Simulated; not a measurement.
# Ge4Zn8, r2SCAN: a self-consistent calculation at fixed positions

Program: an electronic-structure code (development build), plane waves with its own PAW datasets. The cell is a known structure type with other elements put in, then strained and with its atoms displaced. It was generated, and needn't be a real material.

## Input

Lengths are in Å, energies in eV and positions fractional. Keys for the starting density, mixing and convergence are left out.

```yaml
crystal:
  lattice:
    - [2.553152, 4.384047, -0.032912]
    - [-2.555037, 4.385135, -0.056297]
    - [0.038506, -0.084808, 8.367382]
  atoms:
    - { symbol: Ge, position: [0.30739, 0.317982, 0.072365] }
    - { symbol: Ge, position: [0.702145, 0.63995, 0.557554] }
    - { symbol: Ge, position: [0.350286, 0.306516, 0.42156] }
    - { symbol: Ge, position: [0.655, 0.64305, 0.946723] }
    - { symbol: Zn, position: [0.989227, 0.003477, 0.994867] }
    - { symbol: Zn, position: [0.01951, 0.021373, 0.518807] }
    - { symbol: Zn, position: [0.350867, 0.836993, 0.248702] }
    - { symbol: Zn, position: [0.1535, 0.207389, 0.756699] }
    - { symbol: Zn, position: [0.85677, 0.303026, 0.261996] }
    - { symbol: Zn, position: [0.69803, 0.1412, 0.76262] }
    - { symbol: Zn, position: [0.857276, 0.835606, 0.247357] }
    - { symbol: Zn, position: [0.197392, 0.640895, 0.764648] }
kpoints:
  mp_grid: { grid: [4, 4, 2], shift: [0.0, 0.0, 0.5] }
magnetization:
  spin_polarized: false
scf:
  occupations: { method: methfessel_paxton, width: 0.0473 }
  lower_state_search: "off"
hamiltonian:
  pseudopotentials: { kind: paw }
  xc: r2scan
basis:
  ecutwfc: 500
```

## Result

- Free energy: -43813.2827 eV per cell, -3651.1069 eV per atom (its zero depends on the PAW datasets)
- Energy extrapolated to zero smearing: -43813.2826 eV per cell
- Valence electrons: 152
- k-points at the start of the run: 16
- Spin: not polarised

Electrons near each atom are the smooth valence density's integral over a sphere (radii in Å: Ge 1.40, Zn 1.40). The spheres may overlap, only waves up to 11 Å⁻¹ are summed, and the values aren't ionic charges.

| Atom | Electrons |
|---|---|
| Ge 1 | 12.77 |
| Ge 2 | 12.73 |
| Ge 3 | 12.75 |
| Ge 4 | 12.74 |
| Zn 5 | 11.53 |
| Zn 6 | 11.45 |
| Zn 7 | 11.45 |
| Zn 8 | 11.51 |
| Zn 9 | 11.47 |
| Zn 10 | 11.54 |
| Zn 11 | 11.45 |
| Zn 12 | 11.51 |

Long-wave Fourier components of the smooth valence density, as its integral over the cell times exp(-iG·r), in electrons:

| h k l | d, Å | Re | Im |
|---|---|---|---|
| 0 0 1 | 8.366 | 2.26 | -1.37 |
| 0 1 0 | 4.414 | 6.27 | -6.93 |
| 1 0 0 | 4.413 | 11.4 | -0.72 |
| 1 1 0 | 4.384 | 5.25 | -3.92 |
| 0 0 2 | 4.183 | -8.56 | 3.53 |
| 0 1 -1 | 3.934 | -1.77 | 5.72 |
| 1 1 -1 | 3.916 | 3.55 | -0.76 |
| 1 0 -1 | 3.907 | -0.35 | -4.03 |
| 1 0 1 | 3.900 | -0.82 | 0.50 |
| 0 1 1 | 3.875 | 1.58 | -1.78 |
| 1 1 1 | 3.851 | -0.58 | 5.24 |
| 0 1 -2 | 3.064 | -8.06 | 2.74 |
| 1 1 -2 | 3.058 | -2.98 | -10.3 |
| 1 0 -2 | 3.039 | -5.53 | 7.26 |

This state isn't known to be the ground state.
